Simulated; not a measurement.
# O3CoNd, PBEsol: a self-consistent calculation at fixed positions

Program: an electronic-structure code (development build), plane waves with its own PAW datasets. The cell is strained, with displaced atoms. It was generated, and needn't be a real material.

## Input

Lengths are in Å, energies in eV and positions fractional. Keys for the starting density, mixing and convergence are left out.

```yaml
crystal:
  lattice:
    - [3.88729, 0.024776, 0.096176]
    - [0.024776, 3.850389, 0.078815]
    - [0.096176, 0.078815, 3.791715]
  atoms:
    - { symbol: O, position: [0.501388, 0.506624, 0.996321] }
    - { symbol: O, position: [0.005861, 0.502928, 0.499531] }
    - { symbol: O, position: [0.515759, 0.998957, 0.49861] }
    - { symbol: Co, position: [0.50012, 0.495474, 0.507392] }
    - { symbol: Nd, position: [0.010276, 0.99383, 0.995774] }
kpoints:
  mp_grid: { grid: [5, 5, 5], shift: [0.5, 0.0, 0.5] }
magnetization:
  spin_polarized: false
scf:
  occupations: { method: fermi_dirac, width: 0.0107 }
  lower_state_search: "off"
hamiltonian:
  pseudopotentials: { kind: paw }
  xc: pbesol
basis:
  ecutwfc: 420
```

## Result

- Free energy: -14012.2163 eV per cell, -2802.4433 eV per atom (its zero depends on the PAW datasets)
- Energy extrapolated to zero smearing: -14012.2073 eV per cell
- Valence electrons: 49
- k-points at the start of the run: 63
- Spin: not polarised

Electrons near each atom are the smooth valence density's integral over a sphere (radii in Å: O 0.95, Co 1.39, Nd 1.40). The spheres may overlap, only waves up to 11 Å⁻¹ are summed, and the values aren't ionic charges.

| Atom | Electrons |
|---|---|
| O 1 | 5.65 |
| O 2 | 5.63 |
| O 3 | 5.63 |
| Co 4 | 17.84 |
| Nd 5 | 11.34 |

Long-wave Fourier components of the smooth valence density, as its integral over the cell times exp(-iG·r), in electrons:

| h k l | d, Å | Re | Im |
|---|---|---|---|
| 1 0 0 | 3.883 | -10.4 | -0.18 |
| 0 1 0 | 3.848 | -10.4 | 0.28 |
| 0 0 1 | 3.786 | -10.4 | 0.92 |
| 1 0 1 | 2.781 | 13.6 | -1.09 |
| 0 1 1 | 2.755 | 13.5 | 0.12 |
| 1 1 0 | 2.749 | 13.5 | 0.60 |
| 1 -1 0 | 2.718 | 13.3 | -0.28 |
| 1 0 -1 | 2.646 | 13.0 | -0.11 |
| 0 1 -1 | 2.645 | 13.0 | 1.14 |
| 1 1 1 | 2.296 | 4.29 | -0.38 |
| 1 -1 1 | 2.214 | 3.83 | 0.29 |
| 1 -1 -1 | 2.202 | 3.71 | -1.12 |
| 1 1 -1 | 2.159 | 3.50 | -1.74 |
| 2 0 0 | 1.942 | 20.7 | -1.20 |

This state isn't known to be the ground state.
